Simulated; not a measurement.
# HoAu, PBE: a self-consistent calculation at fixed positions

Program: an electronic-structure code (development build), plane waves with its own PAW datasets. The cell is a known structure type with other elements put in, then strained and with its atoms displaced. It was generated, and needn't be a real material.

## Input

Lengths are in Å, energies in eV and positions fractional. Keys for the starting density, mixing and convergence are left out.

```yaml
crystal:
  lattice:
    - [3.4064, -0.074721, -0.017284]
    - [-0.074721, 3.44161, 0.054658]
    - [-0.017284, 0.054658, 3.447226]
  atoms:
    - { symbol: Ho, position: [0.615224, 0.511223, 0.406504] }
    - { symbol: Au, position: [0.974859, 0.064979, 0.907637] }
kpoints:
  mp_grid: { grid: [5, 5, 5], shift: [0.5, 0.0, 0.0] }
magnetization:
  spin_polarized: false
scf:
  occupations: { method: fermi_dirac, width: 0.1071 }
  lower_state_search: "off"
hamiltonian:
  pseudopotentials: { kind: paw }
  xc: pbe
basis:
  ecutwfc: 420
```

## Result

- Free energy: -24467.1591 eV per cell, -12233.5795 eV per atom (its zero depends on the PAW datasets)
- Energy extrapolated to zero smearing: -24466.8049 eV per cell
- Valence electrons: 40
- k-points at the start of the run: 63
- Spin: not polarised

Electrons near each atom are the smooth valence density's integral over a sphere (radii in Å: Ho 1.40, Au 1.40). The spheres may overlap, only waves up to 11 Å⁻¹ are summed, and the values aren't ionic charges.

| Atom | Electrons |
|---|---|
| Ho 1 | 19.25 |
| Au 2 | 18.10 |

Long-wave Fourier components of the smooth valence density, as its integral over the cell times exp(-iG·r), in electrons:

| h k l | d, Å | Re | Im |
|---|---|---|---|
| 0 0 1 | 3.446 | -1.39 | -1.04 |
| 0 1 0 | 3.438 | -2.78 | -4.17 |
| 1 0 0 | 3.404 | 1.77 | 11.9 |
| 1 -1 0 | 2.473 | 17.3 | -1.98 |
| 0 1 1 | 2.473 | 19.6 | 7.41 |
| 1 0 -1 | 2.433 | 11.5 | -15.0 |
| 1 0 1 | 2.411 | 18.2 | 4.67 |
| 0 1 -1 | 2.396 | 14.0 | -14.6 |
| 1 1 0 | 2.368 | 16.6 | -10.3 |
| 1 -1 -1 | 2.038 | 4.04 | 9.07 |
| 1 -1 1 | 1.982 | -6.53 | 6.85 |
| 1 1 1 | 1.966 | -2.68 | 4.10 |
| 1 1 -1 | 1.938 | 2.73 | 4.07 |
| 0 0 2 | 1.723 | 5.04 | 11.9 |

This state isn't known to be the ground state.
